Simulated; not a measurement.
# Rb3CsP6, PBE: a self-consistent calculation at fixed positions

Program: an electronic-structure code (development build), plane waves with its own PAW datasets. The cell is a crystal's, with a point defect. It was generated, and needn't be a real material.

## Input

Lengths are in Å, energies in eV and positions fractional. Keys for the starting density, mixing and convergence are left out.

```yaml
crystal:
  lattice:
    - [-4.826764, -0.004557, 4.516574]
    - [4.820365, 0.010714, 4.509726]
    - [0.008386, 7.312288, 4.518149]
  atoms:
    - { symbol: Rb, position: [0.713152, 0.275693, 0.002217] }
    - { symbol: Rb, position: [0.294233, 0.720702, 0.004098] }
    - { symbol: Cs, position: [0.752419, 0.251001, 0.499839] }
    - { symbol: Rb, position: [0.256961, 0.745228, 0.496293] }
    - { symbol: P, position: [0.132473, 0.141782, 0.146004] }
    - { symbol: P, position: [0.277595, 0.271889, 0.854282] }
    - { symbol: P, position: [0.865602, 0.854927, 0.854934] }
    - { symbol: P, position: [0.724839, 0.722014, 0.147353] }
    - { symbol: P, position: [0.857431, 0.846033, 0.296058] }
    - { symbol: P, position: [0.154434, 0.154203, 0.69356] }
kpoints:
  mp_grid: { grid: [3, 3, 3], shift: [0.0, 0.0, 0.0] }
magnetization:
  spin_polarized: false
scf:
  occupations: { method: fermi_dirac }
  lower_state_search: "off"
hamiltonian:
  pseudopotentials: { kind: paw }
  xc: pbe
basis:
  ecutwfc: 420
```

## Result

- Free energy: -20011.3636 eV per cell, -2001.1364 eV per atom (its zero depends on the PAW datasets)
- Energy extrapolated to zero smearing: -20011.3615 eV per cell
- Valence electrons: 66
- k-points at the start of the run: 14
- Spin: not polarised

Electrons near each atom are the smooth valence density's integral over a sphere (radii in Å: Rb 1.40, Cs 1.40, P 1.39). The spheres may overlap, only waves up to 11 Å⁻¹ are summed, and the values aren't ionic charges.

| Atom | Electrons |
|---|---|
| Rb 1 | 7.48 |
| Rb 2 | 7.48 |
| Cs 3 | 6.71 |
| Rb 4 | 7.46 |
| P 5 | 4.71 |
| P 6 | 4.74 |
| P 7 | 4.65 |
| P 8 | 4.77 |
| P 9 | 4.71 |
| P 10 | 4.61 |

Long-wave Fourier components of the smooth valence density, as its integral over the cell times exp(-iG·r), in electrons:

| h k l | d, Å | Re | Im |
|---|---|---|---|
| 0 0 1 | 7.309 | 8.12 | -0.59 |
| 1 0 0 | 6.015 | 4.88 | -0.54 |
| 0 1 1 | 6.012 | 6.36 | -0.27 |
| 1 0 1 | 6.010 | 4.92 | 0.56 |
| 0 1 0 | 5.998 | 5.43 | 0.51 |
| 1 -1 0 | 4.824 | -3.14 | 0.46 |
| 1 1 1 | 4.513 | -4.11 | -0.48 |
| 1 -1 -1 | 4.032 | 4.91 | -0.40 |
| 1 -1 1 | 4.020 | 5.23 | 0.10 |
| 0 1 2 | 3.923 | -7.10 | 0.62 |
| 1 0 -1 | 3.921 | -7.15 | 1.35 |
| 1 0 2 | 3.917 | -7.62 | -0.98 |
| 0 1 -1 | 3.911 | -6.62 | -0.83 |
| 1 1 2 | 3.842 | 13.4 | -0.57 |

This state isn't known to be the ground state.
